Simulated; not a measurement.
# Rh3Sc, a composed functional: a self-consistent calculation at fixed positions

Program: an electronic-structure code (development build), plane waves with its own PAW datasets. The cell matches entry 2310176 of the Crystallography Open Database, at 0.996 times its volume per atom.

## Input

Lengths are in Å, energies in eV and positions fractional. Keys for the starting density, mixing and convergence are left out.

```yaml
crystal:
  lattice:
    - [3.89418437, 0.0, 0.0]
    - [0.0, 3.89418437, 0.0]
    - [0.0, 0.0, 3.89418437]
  atoms:
    - { symbol: Rh, position: [0.0, 0.5, 0.5] }
    - { symbol: Rh, position: [0.5, 0.0, 0.5] }
    - { symbol: Rh, position: [0.5, 0.5, 0.0] }
    - { symbol: Sc, position: [0.0, 0.0, 0.0] }
kpoints:
  mp_grid: { grid: [5, 5, 5], shift: [0.0, 0.0, 0.0] }
magnetization:
  spin_polarized: false
scf:
  occupations: { method: methfessel_paxton, width: 0.038 }
  lower_state_search: "off"
hamiltonian:
  pseudopotentials: { kind: paw }
  xc:
    exchange: { pbe: { weight: 1.0, kappa: 1.228, mu: 0.2051 } }
    correlation: pbe
basis:
  ecutwfc: 420
```

## Result

- Free energy: -21327.4906 eV per cell, -5331.8727 eV per atom (its zero depends on the PAW datasets)
- Energy extrapolated to zero smearing: -21327.4905 eV per cell
- Valence electrons: 62
- k-points at the start of the run: 10
- Spin: not polarised

Electrons near each atom are the smooth valence density's integral over a sphere (radii in Å: Rh 1.40, Sc 1.40). The spheres may overlap, only waves up to 11 Å⁻¹ are summed, and the values aren't ionic charges.

| Atom | Electrons |
|---|---|
| Rh 1 | 16.39 |
| Rh 2 | 16.39 |
| Rh 3 | 16.39 |
| Sc 4 | 9.92 |

Long-wave Fourier components of the smooth valence density, as its integral over the cell times exp(-iG·r), in electrons:

| h k l | d, Å | Re | Im |
|---|---|---|---|
| 0 0 1 | 3.894 | -5.09 | 0.00 |
| 0 1 0 | 3.894 | -5.09 | 0.00 |
| 1 0 0 | 3.894 | -5.09 | 0.00 |
| 0 1 1 | 2.754 | -4.04 | 0.00 |
| 0 1 -1 | 2.754 | -4.04 | 0.00 |
| 1 0 1 | 2.754 | -4.04 | 0.00 |
| 1 0 -1 | 2.754 | -4.04 | 0.00 |
| 1 1 0 | 2.754 | -4.04 | 0.00 |
| 1 -1 0 | 2.754 | -4.04 | 0.00 |
| 1 1 1 | 2.248 | 28.3 | 0.00 |
| 1 1 -1 | 2.248 | 28.3 | 0.00 |
| 1 -1 1 | 2.248 | 28.3 | 0.00 |
| 1 -1 -1 | 2.248 | 28.3 | 0.00 |
| 0 0 2 | 1.947 | 23.0 | 0.00 |

This state isn't known to be the ground state.
